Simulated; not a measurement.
# Cl12Mo3Cr, PBE: a self-consistent calculation at fixed positions

Program: an electronic-structure code (development build), plane waves with its own PAW datasets. The cell is a crystal's, with a point defect. It was generated, and needn't be a real material.

## Input

Lengths are in Å, energies in eV and positions fractional. Keys for the starting density, mixing and convergence are left out.

```yaml
crystal:
  lattice:
    - [3.140199, 4.97243, 0.143786]
    - [2.948297, -4.852858, -0.097709]
    - [0.117191, -0.288865, -11.767415]
  atoms:
    - { symbol: Cl, position: [0.974061, 0.633083, 0.622509] }
    - { symbol: Cl, position: [0.366123, 0.010527, 0.897085] }
    - { symbol: Cl, position: [0.028635, 0.353375, 0.381436] }
    - { symbol: Cl, position: [0.663638, 0.013874, 0.121273] }
    - { symbol: Mo, position: [0.026205, 0.978005, 0.744601] }
    - { symbol: Mo, position: [0.95505, 0.01564, 0.250863] }
    - { symbol: Cl, position: [0.687713, 8.8e-05, 0.631881] }
    - { symbol: Cl, position: [0.982702, 0.288985, 0.847942] }
    - { symbol: Cl, position: [0.317723, 0.995536, 0.353222] }
    - { symbol: Cl, position: [0.01668, 0.694728, 0.135007] }
    - { symbol: Mo, position: [0.335748, 0.691747, 0.749608] }
    - { symbol: Cr, position: [0.693077, 0.298698, 0.247984] }
    - { symbol: Cl, position: [0.367357, 0.379708, 0.637311] }
    - { symbol: Cl, position: [0.646962, 0.634073, 0.86318] }
    - { symbol: Cl, position: [0.654194, 0.615564, 0.364138] }
    - { symbol: Cl, position: [0.355064, 0.347148, 0.130783] }
kpoints:
  mp_grid: { grid: [4, 4, 2], shift: [0.0, 0.0, 0.0] }
magnetization:
  spin_polarized: false
scf:
  occupations: { method: fermi_dirac }
  lower_state_search: "off"
hamiltonian:
  pseudopotentials: { kind: paw }
  xc: pbe
basis:
  ecutwfc: 420
```

## Result

- Free energy: -31210.9674 eV per cell, -1950.6855 eV per atom (its zero depends on the PAW datasets)
- Energy extrapolated to zero smearing: -31210.7844 eV per cell
- Valence electrons: 140
- k-points at the start of the run: 20
- Spin: not polarised

Electrons near each atom are the smooth valence density's integral over a sphere (radii in Å: Cl 1.28, Mo 1.40, Cr 1.40). The spheres may overlap, only waves up to 11 Å⁻¹ are summed, and the values aren't ionic charges.

| Atom | Electrons |
|---|---|
| Cl 1 | 6.27 |
| Cl 2 | 6.19 |
| Cl 3 | 6.23 |
| Cl 4 | 6.37 |
| Mo 5 | 12.55 |
| Mo 6 | 12.59 |
| Cl 7 | 6.28 |
| Cl 8 | 6.31 |
| Cl 9 | 6.24 |
| Cl 10 | 6.20 |
| Mo 11 | 12.59 |
| Cr 12 | 13.43 |
| Cl 13 | 6.28 |
| Cl 14 | 6.26 |
| Cl 15 | 6.21 |
| Cl 16 | 6.17 |

Long-wave Fourier components of the smooth valence density, as its integral over the cell times exp(-iG·r), in electrons:

| h k l | d, Å | Re | Im |
|---|---|---|---|
| 0 0 1 | 11.757 | -0.01 | -0.44 |
| 0 0 2 | 5.879 | -52.3 | -1.75 |
| 1 0 0 | 5.265 | 9.13 | 3.91 |
| 0 1 0 | 5.082 | 11.1 | -2.22 |
| 1 -1 0 | 4.905 | 5.28 | 1.14 |
| 1 0 -1 | 4.847 | -24.3 | 0.68 |
| 1 0 1 | 4.765 | 17.0 | -1.61 |
| 0 1 1 | 4.714 | -17.4 | -2.10 |
| 0 1 -1 | 4.617 | 26.0 | 0.82 |
| 1 -1 -1 | 4.608 | 11.4 | -4.63 |
| 1 -1 1 | 4.450 | -13.3 | 2.34 |
| 1 0 -2 | 3.968 | -12.1 | -2.55 |
| 0 0 3 | 3.919 | 2.01 | 1.08 |
| 0 1 2 | 3.900 | -8.50 | 1.13 |

This state isn't known to be the ground state.
